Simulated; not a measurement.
# Pr4S7Sn, PBE: a self-consistent calculation at fixed positions

Program: an electronic-structure code (development build), plane waves with its own PAW datasets. The system is an isolated atom, molecule or cluster in a periodic box.

## Input

Lengths are in Å, energies in eV and positions fractional. Keys for the starting density, mixing and convergence are left out.

```yaml
crystal:
  lattice:
    - [14.4161, 0.0, 0.0]
    - [0.0, 14.4161, 0.0]
    - [0.0, 0.0, 14.4161]
  atoms:
    - { symbol: Pr, position: [0.383348911, 0.399980003, 0.364036897] }
    - { symbol: Pr, position: [0.652763408, 0.524597362, 0.364036897] }
    - { symbol: S, position: [0.588491886, 0.326582032, 0.364036897] }
    - { symbol: S, position: [0.319077389, 0.597995332, 0.364036897] }
    - { symbol: Pr, position: [0.383348911, 0.399980003, 0.635963103] }
    - { symbol: Pr, position: [0.652763408, 0.524597362, 0.635963103] }
    - { symbol: Sn, position: [0.419127156, 0.655481909, 0.5] }
    - { symbol: S, position: [0.588491886, 0.326582032, 0.635963103] }
    - { symbol: S, position: [0.319077389, 0.597995332, 0.635963103] }
    - { symbol: S, position: [0.5, 0.5, 0.5] }
    - { symbol: S, position: [0.419127156, 0.269095456, 0.5] }
    - { symbol: S, position: [0.688541653, 0.655481909, 0.5] }
kpoints:
  mp_grid: { grid: [1, 1, 1], shift: [0.0, 0.0, 0.0] }
magnetization:
  spin_polarized: false
scf:
  occupations: { method: fermi_dirac }
  lower_state_search: "off"
hamiltonian:
  pseudopotentials: { kind: paw }
  xc: pbe
basis:
  ecutwfc: 420
```

## Result

- Free energy: -40079.9854 eV per cell, -3339.9988 eV per atom (its zero depends on the PAW datasets)
- Energy extrapolated to zero smearing: -40078.8779 eV per cell
- Valence electrons: 108
- k-points at the start of the run: 1
- Spin: not polarised

Electrons near each atom are the smooth valence density's integral over a sphere (radii in Å: Pr 1.40, S 1.32, Sn 1.40). The spheres may overlap, only waves up to 11 Å⁻¹ are summed, and the values aren't ionic charges.

| Atom | Electrons |
|---|---|
| Pr 1 | 10.34 |
| Pr 2 | 10.38 |
| S 3 | 5.05 |
| S 4 | 5.16 |
| Pr 5 | 10.34 |
| Pr 6 | 10.38 |
| Sn 7 | 12.17 |
| S 8 | 5.05 |
| S 9 | 5.16 |
| S 10 | 5.35 |
| S 11 | 5.16 |
| S 12 | 5.22 |

Long-wave Fourier components of the smooth valence density, as its integral over the cell times exp(-iG·r), in electrons:

| h k l | d, Å | Re | Im |
|---|---|---|---|
| 0 0 1 | 14.416 | -79.4 | 0.00 |
| 0 1 0 | 14.416 | -76.1 | -3.92 |
| 1 0 0 | 14.416 | -72.6 | -4.92 |
| 0 1 1 | 10.194 | 54.2 | -1.01 |
| 0 1 -1 | 10.194 | 54.2 | -1.01 |
| 1 0 1 | 10.194 | 54.4 | 4.39 |
| 1 0 -1 | 10.194 | 54.4 | 4.39 |
| 1 1 0 | 10.194 | 47.7 | 8.64 |
| 1 -1 0 | 10.194 | 51.5 | -7.21 |
| 1 1 1 | 8.323 | -33.9 | -3.47 |
| 1 1 -1 | 8.323 | -33.9 | -3.47 |
| 1 -1 1 | 8.323 | -38.4 | 2.18 |
| 1 -1 -1 | 8.323 | -38.4 | 2.18 |
| 0 0 2 | 7.208 | 20.4 | 0.00 |

This state isn't known to be the ground state.
